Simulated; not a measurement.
# Cu4S8, r2SCAN: a self-consistent calculation at fixed positions

Program: an electronic-structure code (development build), plane waves with its own PAW datasets. The cell matches entry 2101637 of the Crystallography Open Database, at 0.976 times its volume per atom.

## Input

Lengths are in Å, energies in eV and positions fractional. Keys for the starting density, mixing and convergence are left out.

```yaml
crystal:
  lattice:
    - [5.65841784, 0.0, 0.0]
    - [0.0, 5.65742583, 0.0]
    - [0.00099201, 0.0, 5.65841784]
  atoms:
    - { symbol: Cu, position: [0.7475, 0.1, 0.4975] }
    - { symbol: Cu, position: [0.2525, 0.6, 0.5025] }
    - { symbol: Cu, position: [0.2483, 0.103, 0.0019] }
    - { symbol: Cu, position: [0.7517, 0.603, 0.9981] }
    - { symbol: S, position: [0.853, 0.998, 0.106] }
    - { symbol: S, position: [0.147, 0.498, 0.894] }
    - { symbol: S, position: [0.137, 0.993, 0.606] }
    - { symbol: S, position: [0.863, 0.493, 0.394] }
    - { symbol: S, position: [0.644, 0.208, 0.896] }
    - { symbol: S, position: [0.356, 0.708, 0.104] }
    - { symbol: S, position: [0.3471, 0.204, 0.397] }
    - { symbol: S, position: [0.6529, 0.704, 0.603] }
kpoints:
  mp_grid: { grid: [3, 3, 3], shift: [0.0, 0.0, 0.0] }
magnetization:
  spin_polarized: false
scf:
  occupations: { method: tetrahedron }
  lower_state_search: "off"
hamiltonian:
  pseudopotentials: { kind: paw }
  xc: r2scan
basis:
  ecutwfc: 500
```

## Result

- Free energy: -33773.2110 eV per cell, -2814.4342 eV per atom (its zero depends on the PAW datasets)
- Valence electrons: 124
- k-points at the start of the run: 10
- Spin: not polarised

Electrons near each atom are the smooth valence density's integral over a sphere (radii in Å: Cu 1.40, S 1.32). The spheres may overlap, only waves up to 11 Å⁻¹ are summed, and the values aren't ionic charges.

| Atom | Electrons |
|---|---|
| Cu 1 | 18.71 |
| Cu 2 | 18.71 |
| Cu 3 | 18.70 |
| Cu 4 | 18.70 |
| S 5 | 5.54 |
| S 6 | 5.54 |
| S 7 | 5.53 |
| S 8 | 5.53 |
| S 9 | 5.53 |
| S 10 | 5.53 |
| S 11 | 5.53 |
| S 12 | 5.53 |

Long-wave Fourier components of the smooth valence density, as the integral over the cell of the density times exp(-iG·r), in electrons:

| h k l | d, Å | Re | Im |
|---|---|---|---|
| 0 0 1 | 5.658 | -0.03 | 0.00 |
| 1 0 0 | 5.658 | 0.42 | 0.00 |
| 1 0 1 | 4.002 | 0.36 | 0.00 |
| 1 0 -1 | 4.001 | 0.28 | 0.00 |
| 0 1 1 | 4.001 | -0.61 | -0.82 |
| 0 1 -1 | 4.001 | 0.61 | 0.82 |
| 1 1 0 | 4.001 | -0.52 | 0.45 |
| 1 -1 0 | 4.001 | 0.52 | 0.45 |
| 1 1 1 | 3.267 | -29.2 | -39.2 |
| 1 -1 1 | 3.267 | 29.2 | -39.2 |
| 1 1 -1 | 3.267 | -28.7 | -39.5 |
| 1 -1 -1 | 3.267 | 28.7 | -39.5 |
| 0 0 2 | 2.829 | 61.3 | 0.00 |
| 2 0 0 | 2.829 | -61.3 | 0.00 |

This state isn't known to be the ground state.
